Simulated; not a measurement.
# Ba2CaWO6, r2SCAN: a self-consistent calculation at fixed positions

Program: an electronic-structure code (development build), plane waves with its own PAW datasets. The cell matches entry 1563079 of the Crystallography Open Database, at 1.036 times its volume per atom.

## Input

Lengths are in Å, energies in eV and positions fractional. Keys for the starting density, mixing and convergence are left out.

```yaml
crystal:
  lattice:
    - [-3.00393086, 3.00393086, 4.25060214]
    - [3.00393086, -3.00393086, 4.25060214]
    - [3.00393086, 3.00393086, -4.25060214]
  atoms:
    - { symbol: Ba, position: [0.75, 0.25, 0.5] }
    - { symbol: Ba, position: [0.25, 0.75, 0.5] }
    - { symbol: Ca, position: [0.0, 0.0, 0.0] }
    - { symbol: W, position: [0.5, 0.5, 0.0] }
    - { symbol: O, position: [0.2733, 0.2733, 0.0] }
    - { symbol: O, position: [0.7267, 0.7267, 0.0] }
    - { symbol: O, position: [0.2793, 0.26188, 0.54118] }
    - { symbol: O, position: [0.26188, 0.7207, 0.98258] }
    - { symbol: O, position: [0.7207, 0.73812, 0.45882] }
    - { symbol: O, position: [0.73812, 0.2793, 0.01742] }
kpoints:
  mp_grid: { grid: [4, 4, 4], shift: [0.0, 0.0, 0.0] }
magnetization:
  spin_polarized: false
scf:
  occupations: { method: fermi_dirac, width: 0.077 }
  lower_state_search: "off"
hamiltonian:
  pseudopotentials: { kind: paw }
  xc: r2scan
basis:
  ecutwfc: 500
```

## Result

- Free energy: -27574.4296 eV per cell, -2757.4430 eV per atom (its zero depends on the PAW datasets)
- Energy extrapolated to zero smearing: -27574.4296 eV per cell
- Valence electrons: 80
- k-points at the start of the run: 14
- Spin: not polarised

Electrons near each atom are the smooth valence density's integral over a sphere (radii in Å: Ba 1.40, Ca 1.40, W 1.40, O 0.95). The spheres may overlap, only waves up to 11 Å⁻¹ are summed, and the values aren't ionic charges.

| Atom | Electrons |
|---|---|
| Ba 1 | 7.32 |
| Ba 2 | 7.32 |
| Ca 3 | 8.71 |
| W 4 | 13.27 |
| O 5 | 5.75 |
| O 6 | 5.75 |
| O 7 | 5.74 |
| O 8 | 5.74 |
| O 9 | 5.74 |
| O 10 | 5.74 |

Long-wave Fourier components of the smooth valence density, as the integral over the cell of the density times exp(-iG·r), in electrons:

| h k l | d, Å | Re | Im |
|---|---|---|---|
| 0 1 0 | 4.906 | -7.15 | 0.00 |
| 0 1 -1 | 4.906 | -7.15 | 0.00 |
| 1 0 0 | 4.906 | -7.15 | 0.00 |
| 1 0 -1 | 4.906 | -7.15 | 0.00 |
| 1 1 -1 | 4.251 | 16.8 | 0.00 |
| 0 0 1 | 4.248 | 16.6 | 0.00 |
| 1 -1 0 | 4.248 | 16.6 | 0.00 |
| 0 2 -1 | 3.005 | 11.1 | 0.00 |
| 1 1 0 | 3.005 | 11.1 | 0.00 |
| 1 1 -2 | 3.005 | 11.1 | 0.00 |
| 2 0 -1 | 3.005 | 11.1 | 0.00 |
| 1 -1 1 | 3.004 | 11.1 | 0.00 |
| 1 -1 -1 | 3.004 | 11.1 | 0.00 |
| 1 2 -2 | 2.563 | 0.44 | 0.00 |

This state isn't known to be the ground state.
